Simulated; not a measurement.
# La2Ga2, PBE: a self-consistent calculation at fixed positions

Program: an electronic-structure code (development build), plane waves with its own PAW datasets. The cell is a known structure type with other elements put in, then strained and with its atoms displaced. It was generated, and needn't be a real material.

## Input

Lengths are in Å, energies in eV and positions fractional. Keys for the starting density, mixing and convergence are left out.

```yaml
crystal:
  lattice:
    - [4.812266, 0.0005, -0.020963]
    - [2.405542, -5.850691, -0.030645]
    - [0.018177, -0.0148, -4.21002]
  atoms:
    - { symbol: La, position: [0.174334, 0.740487, 0.76239] }
    - { symbol: La, position: [0.78043, 0.30009, 0.229181] }
    - { symbol: Ga, position: [0.412892, 0.162726, 0.720618] }
    - { symbol: Ga, position: [0.559763, 0.821268, 0.262047] }
kpoints:
  mp_grid: { grid: [4, 3, 4], shift: [0.5, 0.0, 0.0] }
magnetization:
  spin_polarized: false
scf:
  occupations: { method: fermi_dirac }
  lower_state_search: "off"
hamiltonian:
  pseudopotentials: { kind: paw }
  xc: pbe
basis:
  ecutwfc: 420
```

## Result

- Free energy: -20067.9981 eV per cell, -5016.9995 eV per atom (its zero depends on the PAW datasets)
- Energy extrapolated to zero smearing: -20067.9182 eV per cell
- Valence electrons: 48
- k-points at the start of the run: 24
- Spin: not polarised

Electrons near each atom are the smooth valence density's integral over a sphere (radii in Å: La 1.40, Ga 1.40). The spheres may overlap, only waves up to 11 Å⁻¹ are summed, and the values aren't ionic charges.

| Atom | Electrons |
|---|---|
| La 1 | 8.20 |
| La 2 | 8.20 |
| Ga 3 | 11.96 |
| Ga 4 | 12.02 |

Long-wave Fourier components of the smooth valence density, as its integral over the cell times exp(-iG·r), in electrons:

| h k l | d, Å | Re | Im |
|---|---|---|---|
| 0 1 0 | 5.851 | 8.16 | 0.96 |
| 1 0 0 | 4.451 | -15.1 | -1.06 |
| 1 1 0 | 4.450 | -6.09 | -2.26 |
| 0 0 1 | 4.210 | -1.50 | -0.10 |
| 0 1 1 | 3.429 | 6.14 | 2.67 |
| 0 1 -1 | 3.406 | -9.09 | -1.36 |
| 1 1 1 | 3.075 | -11.8 | -1.78 |
| 1 0 1 | 3.067 | 18.0 | 2.79 |
| 1 0 -1 | 3.050 | -13.3 | -1.04 |
| 1 1 -1 | 3.042 | 17.1 | 0.95 |
| 1 -1 0 | 3.030 | -8.32 | -2.14 |
| 1 2 0 | 3.030 | -3.10 | 0.97 |
| 0 2 0 | 2.925 | -16.7 | 0.78 |
| 1 2 1 | 2.472 | -19.9 | -3.43 |

This state isn't known to be the ground state.
